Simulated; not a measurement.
# Pb2F2Br2, PBE: a self-consistent calculation at fixed positions

Program: an electronic-structure code (development build), plane waves with its own PAW datasets. The cell matches entry 1010469 of the Crystallography Open Database, at 0.990 times its volume per atom.

## Input

Lengths are in Å, energies in eV and positions fractional. Keys for the starting density, mixing and convergence are left out.

```yaml
crystal:
  lattice:
    - [4.166284, 0.0, 0.0]
    - [0.0, 4.166284, 0.0]
    - [0.0, 0.0, 7.565094]
  atoms:
    - { symbol: Pb, position: [0.0, 0.5, 0.195] }
    - { symbol: Pb, position: [0.5, 0.0, 0.805] }
    - { symbol: F, position: [0.0, 0.0, 0.0] }
    - { symbol: F, position: [0.5, 0.5, 0.0] }
    - { symbol: Br, position: [0.0, 0.5, 0.65] }
    - { symbol: Br, position: [0.5, 0.0, 0.35] }
kpoints:
  mp_grid: { grid: [4, 4, 3], shift: [0.5, 0.5, 0.0] }
magnetization:
  spin_polarized: false
scf:
  occupations: { method: fermi_dirac }
  lower_state_search: "off"
hamiltonian:
  pseudopotentials: { kind: paw }
  xc: pbe
basis:
  ecutwfc: 420
```

## Result

- Free energy: -31000.2659 eV per cell, -5166.7110 eV per atom (its zero depends on the PAW datasets)
- Energy extrapolated to zero smearing: -31000.2659 eV per cell
- Valence electrons: 56
- k-points at the start of the run: 6
- Spin: not polarised

Electrons near each atom are the smooth valence density's integral over a sphere (radii in Å: Pb 1.40, F 0.96, Br 1.40). The spheres may overlap, only waves up to 11 Å⁻¹ are summed, and the values aren't ionic charges.

| Atom | Electrons |
|---|---|
| Pb 1 | 11.75 |
| Pb 2 | 11.75 |
| F 3 | 6.67 |
| F 4 | 6.67 |
| Br 5 | 6.08 |
| Br 6 | 6.08 |

Long-wave Fourier components of the smooth valence density, as its integral over the cell times exp(-iG·r), in electrons:

| h k l | d, Å | Re | Im |
|---|---|---|---|
| 0 0 1 | 7.565 | 14.6 | 0.00 |
| 0 0 2 | 3.783 | -4.39 | 0.00 |
| 0 1 1 | 3.649 | 0.00 | 10.3 |
| 0 1 -1 | 3.649 | 0.00 | -10.3 |
| 1 0 1 | 3.649 | 0.00 | -10.3 |
| 1 0 -1 | 3.649 | 0.00 | 10.3 |
| 1 1 0 | 2.946 | -9.26 | 0.00 |
| 1 -1 0 | 2.946 | -9.26 | 0.00 |
| 0 1 2 | 2.800 | 0.00 | 13.5 |
| 0 1 -2 | 2.800 | 0.00 | -13.5 |
| 1 0 2 | 2.800 | 0.00 | -13.5 |
| 1 0 -2 | 2.800 | 0.00 | 13.5 |
| 1 1 1 | 2.745 | 8.68 | 0.00 |
| 1 1 -1 | 2.745 | 8.68 | 0.00 |

This state isn't known to be the ground state.
